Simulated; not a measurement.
# K4Ag2S8Nb2, PBE: a self-consistent calculation at fixed positions

Program: an electronic-structure code (development build), plane waves with its own PAW datasets. The cell is strained, with displaced atoms. It was generated, and needn't be a real material.

## Input

Lengths are in Å, energies in eV and positions fractional. Keys for the starting density, mixing and convergence are left out.

```yaml
crystal:
  lattice:
    - [-5.797802, -0.004175, 0.00726]
    - [2.884999, -0.012893, 11.109447]
    - [2.903561, 6.457004, -0.012363]
  atoms:
    - { symbol: K, position: [0.568167, 0.115491, 0.751809] }
    - { symbol: K, position: [0.187617, 0.395232, 0.751283] }
    - { symbol: K, position: [0.443712, 0.889706, 0.246143] }
    - { symbol: K, position: [0.792216, 0.606072, 0.25015] }
    - { symbol: Ag, position: [0.874064, 0.755948, 0.745682] }
    - { symbol: Ag, position: [0.123608, 0.259576, 0.244164] }
    - { symbol: S, position: [0.213623, 0.111811, 0.028859] }
    - { symbol: S, position: [0.894418, 0.135176, 0.449122] }
    - { symbol: S, position: [0.577258, 0.365502, 0.459356] }
    - { symbol: S, position: [0.806035, 0.36737, 0.053012] }
    - { symbol: S, position: [0.748201, 0.866328, 0.950288] }
    - { symbol: S, position: [0.117274, 0.867937, 0.528919] }
    - { symbol: S, position: [0.42674, 0.627609, 0.547499] }
    - { symbol: S, position: [0.215487, 0.646262, 0.956388] }
    - { symbol: Nb, position: [0.383695, 0.744373, 0.751673] }
    - { symbol: Nb, position: [0.624628, 0.249194, 0.24436] }
kpoints:
  mp_grid: { grid: [4, 2, 3], shift: [0.5, 0.0, 0.0] }
magnetization:
  spin_polarized: false
scf:
  occupations: { method: fermi_dirac, width: 0.1247 }
  lower_state_search: "off"
hamiltonian:
  pseudopotentials: { kind: paw }
  xc: pbe
basis:
  ecutwfc: 420
```

## Result

- Free energy: -37668.4605 eV per cell, -2354.2788 eV per atom (its zero depends on the PAW datasets)
- Energy extrapolated to zero smearing: -37668.4602 eV per cell
- Valence electrons: 148
- k-points at the start of the run: 12
- Spin: not polarised

Electrons near each atom are the smooth valence density's integral over a sphere (radii in Å: K 1.40, Ag 1.40, S 1.32, Nb 1.40). The spheres may overlap, only waves up to 11 Å⁻¹ are summed, and the values aren't ionic charges.

| Atom | Electrons |
|---|---|
| K 1 | 7.82 |
| K 2 | 7.82 |
| K 3 | 7.83 |
| K 4 | 7.83 |
| Ag 5 | 18.22 |
| Ag 6 | 18.25 |
| S 7 | 5.26 |
| S 8 | 5.44 |
| S 9 | 5.44 |
| S 10 | 5.55 |
| S 11 | 5.50 |
| S 12 | 5.36 |
| S 13 | 5.50 |
| S 14 | 5.57 |
| Nb 15 | 12.02 |
| Nb 16 | 11.75 |

Long-wave Fourier components of the smooth valence density, as its integral over the cell times exp(-iG·r), in electrons:

| h k l | d, Å | Re | Im |
|---|---|---|---|
| 0 1 0 | 11.113 | -0.50 | 0.52 |
| 0 0 1 | 6.455 | 0.91 | -0.08 |
| 0 1 -1 | 5.588 | 44.3 | -1.57 |
| 0 1 1 | 5.575 | -42.2 | 0.46 |
| 0 2 0 | 5.556 | -51.4 | 2.45 |
| 1 0 -1 | 5.152 | 2.32 | -0.03 |
| 1 0 0 | 5.144 | 2.39 | 1.03 |
| 1 -1 -1 | 5.144 | -1.22 | -0.21 |
| 1 -1 0 | 5.141 | 1.80 | 2.95 |
| 1 1 -1 | 4.313 | 14.2 | -1.91 |
| 1 1 0 | 4.305 | -10.3 | -1.35 |
| 1 -2 0 | 4.301 | -12.0 | -4.17 |
| 1 -2 -1 | 4.299 | -12.8 | -3.36 |
| 0 2 -1 | 4.217 | -2.37 | 0.53 |

This state isn't known to be the ground state.
